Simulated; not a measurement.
# Sb2Br4Rb2, a composed functional: a self-consistent calculation at fixed positions

Program: an electronic-structure code (development build), plane waves with its own PAW datasets. The cell is a known structure type with other elements put in, then strained and with its atoms displaced. It was generated, and needn't be a real material.

## Input

Lengths are in Å, energies in eV and positions fractional. Keys for the starting density, mixing and convergence are left out.

```yaml
crystal:
  lattice:
    - [0.015495, 4.498305, 0.004488]
    - [7.777561, -2.22231, 0.048501]
    - [-0.051375, -0.007871, -7.82425]
  atoms:
    - { symbol: Sb, position: [0.105945, 0.198433, 0.245227] }
    - { symbol: Sb, position: [0.89864, 0.790557, 0.768409] }
    - { symbol: Br, position: [0.009375, 0.004919, 0.000962] }
    - { symbol: Br, position: [0.025226, 0.021801, 0.508871] }
    - { symbol: Br, position: [0.325138, 0.593087, 0.752119] }
    - { symbol: Br, position: [0.715971, 0.395477, 0.237336] }
    - { symbol: Rb, position: [0.649223, 0.273201, 0.764706] }
    - { symbol: Rb, position: [0.373861, 0.735868, 0.256802] }
kpoints:
  mp_grid: { grid: [4, 3, 3], shift: [0.0, 0.5, 0.5] }
magnetization:
  spin_polarized: false
scf:
  occupations: { method: fermi_dirac }
  lower_state_search: "off"
hamiltonian:
  pseudopotentials: { kind: paw }
  xc: { exchange: { b88: 0.41, slater: 0.59 }, correlation: pbe }
basis:
  ecutwfc: 420
```

## Result

- Free energy: -29972.4583 eV per cell, -3746.5573 eV per atom (its zero depends on the PAW datasets)
- Energy extrapolated to zero smearing: -29972.3897 eV per cell
- Valence electrons: 76
- k-points at the start of the run: 19
- Spin: not polarised

Electrons near each atom are the smooth valence density's integral over a sphere (radii in Å: Sb 1.40, Br 1.40, Rb 1.40). The spheres may overlap, only waves up to 11 Å⁻¹ are summed, and the values aren't ionic charges.

| Atom | Electrons |
|---|---|
| Sb 1 | 13.29 |
| Sb 2 | 13.21 |
| Br 3 | 6.31 |
| Br 4 | 6.16 |
| Br 5 | 6.11 |
| Br 6 | 6.10 |
| Rb 7 | 7.44 |
| Rb 8 | 7.43 |

Long-wave Fourier components of the smooth valence density, as its integral over the cell times exp(-iG·r), in electrons:

| h k l | d, Å | Re | Im |
|---|---|---|---|
| 0 0 1 | 7.824 | 2.93 | 0.25 |
| 0 1 0 | 7.785 | 8.06 | -1.06 |
| 0 1 -1 | 5.555 | 16.8 | 1.67 |
| 0 1 1 | 5.483 | -16.7 | -0.70 |
| 1 0 0 | 4.329 | 16.3 | -0.26 |
| 1 -1 0 | 4.314 | 16.8 | -0.39 |
| 0 0 2 | 3.912 | -31.8 | 2.18 |
| 0 2 0 | 3.892 | -17.4 | -1.81 |
| 1 0 -1 | 3.797 | 14.3 | 1.80 |
| 1 -1 1 | 3.780 | 13.3 | -0.90 |
| 1 0 1 | 3.779 | -12.2 | 1.72 |
| 1 -1 -1 | 3.775 | -11.6 | -1.87 |
| 0 1 -2 | 3.514 | 11.4 | -0.54 |
| 0 2 -1 | 3.503 | 4.90 | 1.40 |

This state isn't known to be the ground state.
